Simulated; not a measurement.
# Pr2Lu2Se6, PBE: a self-consistent calculation at fixed positions

Program: an electronic-structure code (development build), plane waves with its own PAW datasets. The cell is strained, with displaced atoms. It was generated, and needn't be a real material.

## Input

Lengths are in Å, energies in eV and positions fractional. Keys for the starting density, mixing and convergence are left out.

```yaml
crystal:
  lattice:
    - [4.0393, -0.061062, 0.045829]
    - [2.118717, -6.638237, 0.121952]
    - [-0.112878, 0.150355, -10.044742]
  atoms:
    - { symbol: Pr, position: [0.710209, 0.465023, 0.757351] }
    - { symbol: Pr, position: [0.295953, 0.503071, 0.242409] }
    - { symbol: Lu, position: [0.953033, 0.978346, 0.989979] }
    - { symbol: Lu, position: [0.987919, 0.009583, 0.50153] }
    - { symbol: Se, position: [0.399094, 0.278831, 0.958852] }
    - { symbol: Se, position: [0.575625, 0.717972, 0.439127] }
    - { symbol: Se, position: [0.706994, 0.702152, 0.055417] }
    - { symbol: Se, position: [0.422995, 0.280106, 0.56023] }
    - { symbol: Se, position: [0.056385, 0.838646, 0.748655] }
    - { symbol: Se, position: [0.862733, 0.188582, 0.255125] }
kpoints:
  mp_grid: { grid: [5, 3, 2], shift: [0.0, 0.0, 0.5] }
magnetization:
  spin_polarized: false
scf:
  occupations: { method: fermi_dirac }
  lower_state_search: "off"
hamiltonian:
  pseudopotentials: { kind: paw }
  xc: pbe
basis:
  ecutwfc: 420
```

## Result

- Free energy: -76163.7338 eV per cell, -7616.3734 eV per atom (its zero depends on the PAW datasets)
- Energy extrapolated to zero smearing: -76163.2054 eV per cell
- Valence electrons: 172
- k-points at the start of the run: 15
- Spin: not polarised

Electrons near each atom are the smooth valence density's integral over a sphere (radii in Å: Pr 1.40, Lu 1.40, Se 1.40). The spheres may overlap, only waves up to 11 Å⁻¹ are summed, and the values aren't ionic charges.

| Atom | Electrons |
|---|---|
| Pr 1 | 10.33 |
| Pr 2 | 10.42 |
| Lu 3 | 23.02 |
| Lu 4 | 22.92 |
| Se 5 | 15.13 |
| Se 6 | 15.09 |
| Se 7 | 15.14 |
| Se 8 | 15.19 |
| Se 9 | 15.16 |
| Se 10 | 15.15 |

Long-wave Fourier components of the smooth valence density, as its integral over the cell times exp(-iG·r), in electrons:

| h k l | d, Å | Re | Im |
|---|---|---|---|
| 0 0 1 | 10.040 | 1.20 | 0.35 |
| 0 1 0 | 6.603 | 24.9 | -1.94 |
| 0 1 -1 | 5.593 | 1.94 | -1.08 |
| 0 1 1 | 5.444 | -7.18 | 8.58 |
| 0 0 2 | 5.020 | 39.0 | 0.97 |
| 0 1 -2 | 4.054 | 36.9 | -1.16 |
| 0 1 2 | 3.941 | 31.3 | 5.79 |
| 1 1 0 | 3.893 | 41.6 | 17.2 |
| 1 0 0 | 3.829 | 17.8 | 17.0 |
| 1 1 -1 | 3.667 | 2.24 | 9.80 |
| 1 1 1 | 3.594 | -23.2 | 14.6 |
| 1 0 -1 | 3.592 | -3.48 | 4.23 |
| 1 0 1 | 3.563 | 16.0 | 11.6 |
| 0 0 3 | 3.346 | 3.78 | 1.99 |

This state isn't known to be the ground state.
